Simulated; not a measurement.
# S4GeHgCu2, a composed functional: a self-consistent calculation at fixed positions

Program: an electronic-structure code (development build), plane waves with its own PAW datasets. The cell is strained, with displaced atoms. It was generated, and needn't be a real material.

## Input

Lengths are in Å, energies in eV and positions fractional. Keys for the starting density, mixing and convergence are left out.

```yaml
crystal:
  lattice:
    - [-0.042784, 5.438894, -0.044531]
    - [5.380098, -0.042784, 0.059373]
    - [2.611623, 2.740831, -5.170067]
  atoms:
    - { symbol: S, position: [0.377487, 0.401901, 0.73987] }
    - { symbol: S, position: [0.62323, 0.12596, 0.258154] }
    - { symbol: S, position: [0.84821, 0.858895, 0.742607] }
    - { symbol: S, position: [0.145537, 0.612199, 0.248391] }
    - { symbol: Ge, position: [0.530753, 0.532539, 0.977203] }
    - { symbol: Hg, position: [0.985569, 0.047705, 0.006818] }
    - { symbol: Cu, position: [0.794009, 0.256432, 0.495268] }
    - { symbol: Cu, position: [0.260429, 0.744862, 0.507248] }
kpoints:
  mp_grid: { grid: [4, 4, 4], shift: [0.0, 0.5, 0.0] }
magnetization:
  spin_polarized: false
scf:
  occupations: { method: fermi_dirac }
  lower_state_search: "off"
hamiltonian:
  pseudopotentials: { kind: paw }
  xc: { exchange: rpw86, correlation: lyp }
basis:
  ecutwfc: 420
```

## Result

- Free energy: -35183.5291 eV per cell, -4397.9411 eV per atom (its zero depends on the PAW datasets)
- Energy extrapolated to zero smearing: -35183.5277 eV per cell
- Valence electrons: 96
- k-points at the start of the run: 32
- Spin: not polarised

Electrons near each atom are the smooth valence density's integral over a sphere (radii in Å: S 1.32, Ge 1.40, Hg 1.40, Cu 1.40). The spheres may overlap, only waves up to 11 Å⁻¹ are summed, and the values aren't ionic charges.

| Atom | Electrons |
|---|---|
| S 1 | 5.63 |
| S 2 | 5.75 |
| S 3 | 5.78 |
| S 4 | 5.53 |
| Ge 5 | 13.50 |
| Hg 6 | 18.99 |
| Cu 7 | 18.83 |
| Cu 8 | 18.86 |

Long-wave Fourier components of the smooth valence density, as its integral over the cell times exp(-iG·r), in electrons:

| h k l | d, Å | Re | Im |
|---|---|---|---|
| 0 0 1 | 5.176 | -6.48 | 1.22 |
| 1 0 1 | 4.846 | 1.69 | 1.44 |
| 0 1 0 | 4.816 | 1.81 | -1.83 |
| 1 0 0 | 4.782 | 7.17 | 3.20 |
| 0 1 1 | 4.731 | 2.39 | -5.06 |
| 1 -1 0 | 3.854 | -7.11 | 12.6 |
| 1 1 1 | 3.795 | -6.51 | -1.56 |
| 1 -1 1 | 3.132 | 50.8 | 12.0 |
| 1 1 0 | 3.066 | 49.9 | -0.57 |
| 1 1 2 | 3.054 | 51.0 | -21.1 |
| 1 -1 -1 | 3.052 | 49.8 | -11.5 |
| 1 0 2 | 2.935 | 4.02 | -1.18 |
| 0 1 -1 | 2.934 | 5.77 | 0.58 |
| 1 0 -1 | 2.893 | -0.16 | 5.40 |

This state isn't known to be the ground state.
